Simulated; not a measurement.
# Al4Dy2, r2SCAN: a self-consistent calculation at fixed positions

Program: an electronic-structure code (development build), plane waves with its own PAW datasets. The cell is a known structure type with other elements put in, at an estimated volume. It was generated, and needn't be a real material.

## Input

Lengths are in Å, energies in eV and positions fractional. Keys for the starting density, mixing and convergence are left out.

```yaml
crystal:
  lattice:
    - [0.0, 3.88215129, 3.88215129]
    - [3.88215129, 0.0, 3.88215129]
    - [3.88215129, 3.88215129, 0.0]
  atoms:
    - { symbol: Al, position: [0.625, 0.625, 0.625] }
    - { symbol: Al, position: [0.125, 0.625, 0.625] }
    - { symbol: Al, position: [0.625, 0.625, 0.125] }
    - { symbol: Al, position: [0.625, 0.125, 0.625] }
    - { symbol: Dy, position: [0.0, 0.0, 0.0], spin: 5.0 }
    - { symbol: Dy, position: [0.25, 0.25, 0.25], spin: -5.0 }
kpoints:
  mp_grid: { grid: [4, 4, 4], shift: [0.0, 0.0, 0.0] }
magnetization:
  spin_polarized: true
scf:
  occupations: { method: fermi_dirac }
hamiltonian:
  pseudopotentials: { kind: paw }
  xc: r2scan
basis:
  ecutwfc: 500
```

## Result

- Free energy: -23401.4285 eV per cell, -3900.2381 eV per atom (its zero depends on the PAW datasets)
- Energy extrapolated to zero smearing: -23401.3333 eV per cell
- Valence electrons: 52
- k-points at the start of the run: 36 (the crystal's symmetry wasn't imposed)
- Spin: collinear
- Total spin moment of the cell: about 0.0 μB

Electrons near each atom are the smooth valence density's integral over a sphere (radii in Å: Al 1.40, Dy 1.40). The spheres may overlap, only waves up to 11 Å⁻¹ are summed, and the values aren't ionic charges. The spin moments are the program's own, from other spheres that don't overlap.

| Atom | Electrons | Spin moment, μB |
|---|---|---|
| Al 1 | 2.21 | 0.00 |
| Al 2 | 2.21 | 0.00 |
| Al 3 | 2.21 | 0.00 |
| Al 4 | 2.21 | 0.00 |
| Dy 5 | 17.86 | 4.89 |
| Dy 6 | 17.86 | -4.89 |

Long-wave Fourier components of the smooth valence density, as its integral over the cell times exp(-iG·r), in electrons:

| h k l | d, Å | Re | Im |
|---|---|---|---|
| 0 1 0 | 4.483 | 13.6 | -13.6 |
| 1 0 0 | 4.483 | 13.6 | -13.6 |
| 1 1 1 | 4.483 | 13.6 | 13.6 |
| 0 0 1 | 4.483 | 13.6 | -13.6 |
| 1 -1 0 | 2.745 | 23.4 | 0.00 |
| 0 1 -1 | 2.745 | 23.4 | 0.00 |
| 1 0 -1 | 2.745 | 23.4 | 0.00 |
| 1 2 1 | 2.745 | 23.3 | 0.00 |
| 2 1 1 | 2.745 | 23.4 | 0.00 |
| 1 1 2 | 2.745 | 23.4 | 0.00 |
| 1 2 0 | 2.341 | 10.2 | 10.2 |
| 1 -1 1 | 2.341 | 10.2 | -10.2 |
| 1 -1 -1 | 2.341 | 10.2 | 10.2 |
| 2 1 0 | 2.341 | 10.2 | 10.2 |

A later search on this cell and these settings reached a state 6.3 meV per atom lower, so the state above isn't the ground state. An open f shell has many self-consistent states, and a run often ends in a higher one.
